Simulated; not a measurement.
# Li6, PBE: a self-consistent calculation at fixed positions

Program: an electronic-structure code (development build), plane waves with its own PAW datasets. The cell is strained, with displaced atoms. It was generated, and needn't be a real material.

## Input

Lengths are in Å, energies in eV and positions fractional. Keys for the starting density, mixing and convergence are left out.

```yaml
crystal:
  lattice:
    - [4.552891, 2.72277, -0.05464]
    - [-1.483801, 2.664176, -0.016869]
    - [1.471417, 0.833242, 7.556969]
  atoms:
    - { symbol: Li, position: [0.97698, 0.004683, 0.021165] }
    - { symbol: Li, position: [0.516114, 0.526799, 0.999864] }
    - { symbol: Li, position: [0.298491, 0.521316, 0.672252] }
    - { symbol: Li, position: [0.79923, 0.039488, 0.669211] }
    - { symbol: Li, position: [0.190785, 0.045575, 0.329082] }
    - { symbol: Li, position: [0.728108, 0.523225, 0.31892] }
kpoints:
  mp_grid: { grid: [4, 6, 3], shift: [0.0, 0.5, 0.0] }
magnetization:
  spin_polarized: false
scf:
  occupations: { method: gaussian, width: 0.016 }
  lower_state_search: "off"
hamiltonian:
  pseudopotentials: { kind: paw }
  xc: pbe
basis:
  ecutwfc: 420
```

## Result

- Free energy: -1228.0934 eV per cell, -204.6822 eV per atom (its zero depends on the PAW datasets)
- Energy extrapolated to zero smearing: -1228.0934 eV per cell
- Valence electrons: 18
- k-points at the start of the run: 36
- Spin: not polarised

Electrons near each atom are the smooth valence density's integral over a sphere (radii in Å: Li 1.40). The spheres may overlap, only waves up to 11 Å⁻¹ are summed, and the values aren't ionic charges.

| Atom | Electrons |
|---|---|
| Li 1 | 2.52 |
| Li 2 | 2.50 |
| Li 3 | 2.47 |
| Li 4 | 2.49 |
| Li 5 | 2.50 |
| Li 6 | 2.52 |

Long-wave Fourier components of the smooth valence density, as its integral over the cell times exp(-iG·r), in electrons:

| h k l | d, Å | Re | Im |
|---|---|---|---|
| 0 0 1 | 7.574 | 0.39 | -0.45 |
| 1 0 0 | 5.186 | 0.56 | 0.75 |
| 1 0 1 | 4.767 | -0.07 | -0.17 |
| 1 0 -1 | 3.916 | -0.53 | 1.25 |
| 0 0 2 | 3.787 | -0.65 | -0.70 |
| 1 0 2 | 3.416 | -0.12 | 0.12 |
| 0 1 0 | 3.048 | -0.06 | -0.20 |
| 0 1 -1 | 2.838 | -0.04 | 0.65 |
| 0 1 1 | 2.817 | -0.12 | 0.27 |
| 1 0 -2 | 2.793 | -0.40 | 0.36 |
| 1 1 0 | 2.666 | 5.00 | -0.66 |
| 2 0 1 | 2.627 | 2.75 | -0.13 |
| 1 1 1 | 2.595 | -3.08 | 0.90 |
| 2 0 0 | 2.593 | -2.32 | 0.48 |

This state isn't known to be the ground state.
